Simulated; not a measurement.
# Co3S2Sn2, r2SCAN: a self-consistent calculation at fixed positions

Program: an electronic-structure code (development build), plane waves with its own PAW datasets. The cell matches entry 1528948 of the Crystallography Open Database, at 0.998 times its volume per atom.

## Input

Lengths are in Å, energies in eV and positions fractional. Keys for the starting density, mixing and convergence are left out.

```yaml
crystal:
  lattice:
    - [2.676585, 4.635977, 0.0]
    - [-2.676585, 4.635977, 0.0]
    - [0.0, -3.090648, 4.372346]
  atoms:
    - { symbol: Co, position: [0.0, 0.0, 0.5] }
    - { symbol: Co, position: [0.5, 0.0, 0.5] }
    - { symbol: Co, position: [0.0, 0.5, 0.5] }
    - { symbol: S, position: [0.283, 0.283, 0.849] }
    - { symbol: S, position: [0.717, 0.717, 0.151] }
    - { symbol: Sn, position: [0.5, 0.5, 0.5] }
    - { symbol: Sn, position: [0.0, 0.0, 0.0] }
kpoints:
  mp_grid: { grid: [4, 4, 4], shift: [0.0, 0.0, 0.0] }
magnetization:
  spin_polarized: false
scf:
  occupations: { method: fermi_dirac, width: 0.0135 }
  lower_state_search: "off"
hamiltonian:
  pseudopotentials: { kind: paw }
  xc: r2scan
basis:
  ecutwfc: 500
```

## Result

- Free energy: -29285.3821 eV per cell, -4183.6260 eV per atom (its zero depends on the PAW datasets)
- Energy extrapolated to zero smearing: -29285.3796 eV per cell
- Valence electrons: 91
- k-points at the start of the run: 13
- Spin: not polarised

Electrons near each atom are the smooth valence density's integral over a sphere (radii in Å: Co 1.39, S 1.32, Sn 1.40). The spheres may overlap, only waves up to 11 Å⁻¹ are summed, and the values aren't ionic charges.

| Atom | Electrons |
|---|---|
| Co 1 | 17.19 |
| Co 2 | 17.19 |
| Co 3 | 17.19 |
| S 4 | 5.65 |
| S 5 | 5.65 |
| Sn 6 | 12.30 |
| Sn 7 | 12.25 |

Long-wave Fourier components of the smooth valence density, as its integral over the cell times exp(-iG·r), in electrons:

| h k l | d, Å | Re | Im |
|---|---|---|---|
| 0 0 1 | 4.372 | -39.3 | 0.00 |
| 1 1 -1 | 4.371 | 13.0 | 0.00 |
| 0 1 0 | 4.371 | 13.0 | 0.00 |
| 1 0 0 | 4.371 | 13.0 | 0.00 |
| 1 1 0 | 3.786 | -1.15 | 0.00 |
| 0 1 -1 | 3.786 | -1.15 | 0.00 |
| 1 0 -1 | 3.786 | -1.15 | 0.00 |
| 0 1 1 | 2.677 | 5.54 | 0.00 |
| 1 0 1 | 2.677 | 5.54 | 0.00 |
| 1 1 -2 | 2.677 | 5.54 | 0.00 |
| 1 2 -1 | 2.677 | 6.85 | 0.00 |
| 2 1 -1 | 2.677 | 6.85 | 0.00 |
| 1 -1 0 | 2.677 | 6.85 | 0.00 |
| 0 1 -2 | 2.283 | 8.07 | 0.00 |

This state isn't known to be the ground state.
